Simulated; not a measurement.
# Cu2Bi2Ba2, PBE +U with spin-orbit coupling: a self-consistent calculation at fixed positions

Program: an electronic-structure code (development build), plane waves with its own PAW datasets. The cell is strained, with displaced atoms. It was generated, and needn't be a real material.

## Input

Lengths are in Å, energies in eV and positions fractional. Keys for the starting density, mixing and convergence are left out.

```yaml
crystal:
  lattice:
    - [4.797499, 0.008156, -0.024221]
    - [-2.391686, 4.137806, 0.026417]
    - [-0.04837, 0.032989, 9.594894]
  atoms:
    - { symbol: Cu, position: [0.331357, 0.672005, 0.741043], spin: 1, spin_axis: [-0.00504, 0.00344, 0.99998] }
    - { symbol: Cu, position: [0.652769, 0.323491, 0.246091], spin: 1, spin_axis: [-0.00504, 0.00344, 0.99998] }
    - { symbol: Bi, position: [0.336084, 0.674646, 0.252312] }
    - { symbol: Bi, position: [0.676124, 0.329775, 0.751379] }
    - { symbol: Ba, position: [0.00149, 0.004531, 0.000424] }
    - { symbol: Ba, position: [0.016008, 0.002642, 0.497053] }
kpoints:
  mp_grid: { grid: [4, 4, 2], shift: [0.0, 0.5, 0.5] }
magnetization:
  noncollinear: true
  spin_orbit: true
scf:
  occupations: { method: methfessel_paxton, width: 0.0608 }
hamiltonian:
  pseudopotentials: { kind: paw_fr }
  xc: pbe
  hubbard:
    sites: [{ species: Cu, l: d, u_eff: 2.24 }]
    projectors: all-electron-ortho-atomic
basis:
  ecutwfc: 420
```

## Result

- Free energy: -50039.5430 eV per cell, -8339.9238 eV per atom (its zero depends on the PAW datasets)
- Energy extrapolated to zero smearing: -50039.5430 eV per cell
- Valence electrons: 88
- k-points at the start of the run: 32
- Spin: spinor wavefunctions, with every site's spin moment under 0.01 μB

Electrons near each atom are the smooth valence density's integral over a sphere (radii in Å: Cu 1.40, Bi 1.40, Ba 1.40). The spheres may overlap, only waves up to 11 Å⁻¹ are summed, and the values aren't ionic charges.

| Atom | Electrons |
|---|---|
| Cu 1 | 18.36 |
| Cu 2 | 18.36 |
| Bi 3 | 13.01 |
| Bi 4 | 13.01 |
| Ba 5 | 7.37 |
| Ba 6 | 7.36 |

Eigenvalues of the Hubbard occupation matrices (spin and orbital together):

- Cu 1 3d: 0.98 0.98 0.98 0.98 0.99 0.99 0.99 0.99 0.99 0.99
- Cu 2 3d: 0.98 0.98 0.99 0.99 0.99 0.99 0.99 0.99 0.99 0.99

Long-wave Fourier components of the smooth valence density, as the integral over the cell of the density times exp(-iG·r), in electrons:

| h k l | d, Å | Re | Im |
|---|---|---|---|
| 0 0 1 | 9.594 | -0.67 | -0.20 |
| 0 0 2 | 4.797 | -44.4 | -2.02 |
| 1 0 0 | 4.158 | -16.9 | -1.08 |
| 1 -1 0 | 4.145 | -17.5 | -0.66 |
| 0 1 0 | 4.142 | -14.1 | -0.32 |
| 1 -1 -1 | 3.822 | 11.2 | 0.69 |
| 1 0 -1 | 3.822 | -9.30 | -0.16 |
| 0 1 1 | 3.812 | -10.6 | -2.16 |
| 1 0 1 | 3.808 | 9.88 | 3.68 |
| 0 1 -1 | 3.793 | 11.1 | -0.67 |
| 1 -1 1 | 3.788 | -10.6 | -2.28 |
| 0 0 3 | 3.198 | 1.57 | -0.07 |
| 1 -1 -2 | 3.156 | 31.0 | -1.01 |
| 1 0 -2 | 3.150 | 32.0 | -1.16 |

This state isn't known to be the ground state.
